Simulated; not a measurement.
# DyRu3Si2, PBE: a self-consistent calculation at fixed positions

Program: an electronic-structure code (development build), plane waves with its own PAW datasets. The cell is a known structure type with other elements put in, then strained and with its atoms displaced. It was generated, and needn't be a real material.

## Input

Lengths are in Å, energies in eV and positions fractional. Keys for the starting density, mixing and convergence are left out.

```yaml
crystal:
  lattice:
    - [5.667444, -0.003907, 0.010646]
    - [-2.837106, 4.935973, -0.030206]
    - [0.005844, -0.015772, 3.112705]
  atoms:
    - { symbol: Dy, position: [0.027556, 0.985812, 0.061482] }
    - { symbol: Ru, position: [0.483995, 0.942727, 0.427529] }
    - { symbol: Ru, position: [0.506212, 0.521973, 0.4762] }
    - { symbol: Ru, position: [0.970053, 0.515396, 0.52574] }
    - { symbol: Si, position: [0.285949, 0.636611, 0.009376] }
    - { symbol: Si, position: [0.681976, 0.359928, 0.959635] }
kpoints:
  mp_grid: { grid: [4, 4, 6], shift: [0.5, 0.5, 0.5] }
magnetization:
  spin_polarized: false
scf:
  occupations: { method: fermi_dirac }
  lower_state_search: "off"
hamiltonian:
  pseudopotentials: { kind: paw }
  xc: pbe
basis:
  ecutwfc: 420
```

## Result

- Free energy: -29508.4973 eV per cell, -4918.0829 eV per atom (its zero depends on the PAW datasets)
- Energy extrapolated to zero smearing: -29508.0973 eV per cell
- Valence electrons: 76
- k-points at the start of the run: 48
- Spin: not polarised

Electrons near each atom are the smooth valence density's integral over a sphere (radii in Å: Dy 1.40, Ru 1.40, Si 1.40). The spheres may overlap, only waves up to 11 Å⁻¹ are summed, and the values aren't ionic charges.

| Atom | Electrons |
|---|---|
| Dy 1 | 18.01 |
| Ru 2 | 15.77 |
| Ru 3 | 15.86 |
| Ru 4 | 16.22 |
| Si 5 | 5.49 |
| Si 6 | 5.14 |

Long-wave Fourier components of the smooth valence density, as its integral over the cell times exp(-iG·r), in electrons:

| h k l | d, Å | Re | Im |
|---|---|---|---|
| 0 1 0 | 4.934 | -0.73 | 9.21 |
| 1 -1 0 | 4.917 | 1.00 | -3.54 |
| 1 0 0 | 4.912 | 1.26 | -1.36 |
| 0 0 1 | 3.113 | -14.3 | -8.98 |
| 1 -2 0 | 2.846 | 5.29 | 2.66 |
| 1 1 0 | 2.843 | 5.38 | -7.52 |
| 2 -1 0 | 2.834 | 4.38 | -11.0 |
| 0 1 -1 | 2.645 | 17.3 | 4.41 |
| 1 -1 1 | 2.640 | 17.2 | -6.43 |
| 1 0 -1 | 2.631 | 19.3 | -5.12 |
| 1 0 1 | 2.627 | 16.0 | -0.93 |
| 0 1 1 | 2.621 | 21.1 | -11.7 |
| 1 -1 -1 | 2.620 | 15.9 | 0.02 |
| 0 2 0 | 2.467 | 31.5 | 3.60 |

This state isn't known to be the ground state.
